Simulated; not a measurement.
# H2F4In2, PBE: a self-consistent calculation at fixed positions

Program: an electronic-structure code (development build), plane waves with its own PAW datasets. The cell is a known structure type with other elements put in, at an estimated volume. It was generated, and needn't be a real material.

## Input

Lengths are in Å, energies in eV and positions fractional. Keys for the starting density, mixing and convergence are left out.

```yaml
crystal:
  lattice:
    - [5.580142, 0.0, 0.0]
    - [0.0, 4.837538, 0.0]
    - [0.0, 0.0, 3.469024]
  atoms:
    - { symbol: H, position: [0.52, 0.213, 0.0] }
    - { symbol: H, position: [0.02, 0.787, 0.5] }
    - { symbol: F, position: [0.636, 0.018, 0.0] }
    - { symbol: F, position: [0.136, 0.982, 0.5] }
    - { symbol: F, position: [0.362, 0.478, 0.0] }
    - { symbol: F, position: [0.862, 0.522, 0.5] }
    - { symbol: In, position: [0.0, 0.26438, 0.0] }
    - { symbol: In, position: [0.5, 0.73562, 0.5] }
kpoints:
  mp_grid: { grid: [3, 4, 5], shift: [0.5, 0.0, 0.5] }
magnetization:
  spin_polarized: false
scf:
  occupations: { method: fermi_dirac, width: 0.0213 }
  lower_state_search: "off"
hamiltonian:
  pseudopotentials: { kind: paw }
  xc: pbe
basis:
  ecutwfc: 420
```

## Result

- Free energy: -14457.4571 eV per cell, -1807.1821 eV per atom (its zero depends on the PAW datasets)
- Energy extrapolated to zero smearing: -14457.4570 eV per cell
- Valence electrons: 56
- k-points at the start of the run: 18
- Spin: not polarised

Electrons near each atom are the smooth valence density's integral over a sphere (radii in Å: H 0.66, F 0.96, In 1.40). The spheres may overlap, only waves up to 11 Å⁻¹ are summed, and the values aren't ionic charges.

| Atom | Electrons |
|---|---|
| H 1 | 0.65 |
| H 2 | 0.65 |
| F 3 | 6.77 |
| F 4 | 6.77 |
| F 5 | 6.73 |
| F 6 | 6.73 |
| In 7 | 11.57 |
| In 8 | 11.57 |

Long-wave Fourier components of the smooth valence density, as its integral over the cell times exp(-iG·r), in electrons:

| h k l | d, Å | Re | Im |
|---|---|---|---|
| 0 1 0 | 4.838 | -1.53 | 0.00 |
| 1 1 0 | 3.655 | -0.08 | -14.6 |
| 1 -1 0 | 3.655 | 0.08 | 14.6 |
| 1 0 1 | 2.946 | 0.00 | -0.04 |
| 1 0 -1 | 2.946 | 0.00 | -0.04 |
| 0 1 1 | 2.819 | 0.00 | -17.9 |
| 0 1 -1 | 2.819 | 0.00 | -17.9 |
| 2 0 0 | 2.790 | 12.0 | -0.16 |
| 1 1 1 | 2.516 | -1.38 | 14.7 |
| 1 1 -1 | 2.516 | -1.38 | 14.7 |
| 1 -1 1 | 2.516 | -1.38 | 14.7 |
| 1 -1 -1 | 2.516 | -1.38 | 14.7 |
| 0 2 0 | 2.419 | 5.70 | 0.00 |
| 2 1 0 | 2.417 | -0.66 | -18.7 |

This state isn't known to be the ground state.
